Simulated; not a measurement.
# W2YCuF7C, PBE: a self-consistent calculation at fixed positions

Program: an electronic-structure code (development build), plane waves with its own PAW datasets. The cell is a crystal's, with a point defect. It was generated, and needn't be a real material.

## Input

Lengths are in Å, energies in eV and positions fractional. Keys for the starting density, mixing and convergence are left out.

```yaml
crystal:
  lattice:
    - [6.372382, 0.134629, -0.10506]
    - [-2.277196, 6.098703, -0.091821]
    - [-0.396136, -2.471049, 4.852944]
  atoms:
    - { symbol: W, position: [0.014359, 0.61527, 0.380239] }
    - { symbol: W, position: [0.367673, 0.552111, 0.862062] }
    - { symbol: "Y", position: [0.759262, 0.097979, 0.696095] }
    - { symbol: Cu, position: [0.195508, 0.082409, 0.143119] }
    - { symbol: F, position: [0.950237, 0.842426, 0.650613] }
    - { symbol: F, position: [0.786805, 0.379851, 0.088325] }
    - { symbol: F, position: [0.382363, 0.779848, 0.640497] }
    - { symbol: F, position: [0.243428, 0.449789, 0.13974] }
    - { symbol: F, position: [0.012909, 0.368414, 0.551675] }
    - { symbol: F, position: [0.208233, 0.8245, 0.177523] }
    - { symbol: C, position: [0.488467, 0.345591, 0.609456] }
    - { symbol: F, position: [0.700778, 0.863034, 0.100866] }
kpoints:
  mp_grid: { grid: [3, 4, 4], shift: [0.5, 0.5, 0.0] }
magnetization:
  spin_polarized: false
scf:
  occupations: { method: fermi_dirac }
  lower_state_search: "off"
hamiltonian:
  pseudopotentials: { kind: paw }
  xc: pbe
basis:
  ecutwfc: 420
```

## Result

- Free energy: -37145.8072 eV per cell, -3095.4839 eV per atom (its zero depends on the PAW datasets)
- Energy extrapolated to zero smearing: -37145.6088 eV per cell
- Valence electrons: 111
- k-points at the start of the run: 24
- Spin: not polarised

Electrons near each atom are the smooth valence density's integral over a sphere (radii in Å: W 1.40, Y 1.40, Cu 1.40, F 0.96, C 1.06). The spheres may overlap, only waves up to 11 Å⁻¹ are summed, and the values aren't ionic charges.

| Atom | Electrons |
|---|---|
| W 1 | 13.19 |
| W 2 | 12.49 |
| Y 3 | 8.73 |
| Cu 4 | 18.54 |
| F 5 | 6.83 |
| F 6 | 6.90 |
| F 7 | 6.70 |
| F 8 | 6.73 |
| F 9 | 6.70 |
| F 10 | 6.74 |
| C 11 | 3.59 |
| F 12 | 6.64 |

Long-wave Fourier components of the smooth valence density, as its integral over the cell times exp(-iG·r), in electrons:

| h k l | d, Å | Re | Im |
|---|---|---|---|
| 1 0 0 | 5.795 | 15.6 | -20.9 |
| 0 1 0 | 5.421 | -2.47 | 5.90 |
| 1 -1 0 | 5.138 | -2.38 | 4.98 |
| 0 1 -1 | 4.922 | 7.85 | -0.80 |
| 0 0 1 | 4.793 | 8.08 | -8.66 |
| 1 0 -1 | 4.308 | 3.90 | 5.40 |
| 1 -1 1 | 3.936 | -4.86 | 0.37 |
| 1 1 -1 | 3.591 | 20.2 | -27.6 |
| 1 1 0 | 3.338 | 5.29 | 0.04 |
| 1 0 1 | 3.284 | -23.3 | -22.1 |
| 1 -1 -1 | 3.190 | 33.0 | 2.18 |
| 2 -1 0 | 3.142 | -10.4 | -24.4 |
| 1 -2 1 | 3.094 | 18.6 | -26.5 |
| 0 2 -1 | 3.056 | 16.9 | 5.06 |

This state isn't known to be the ground state.
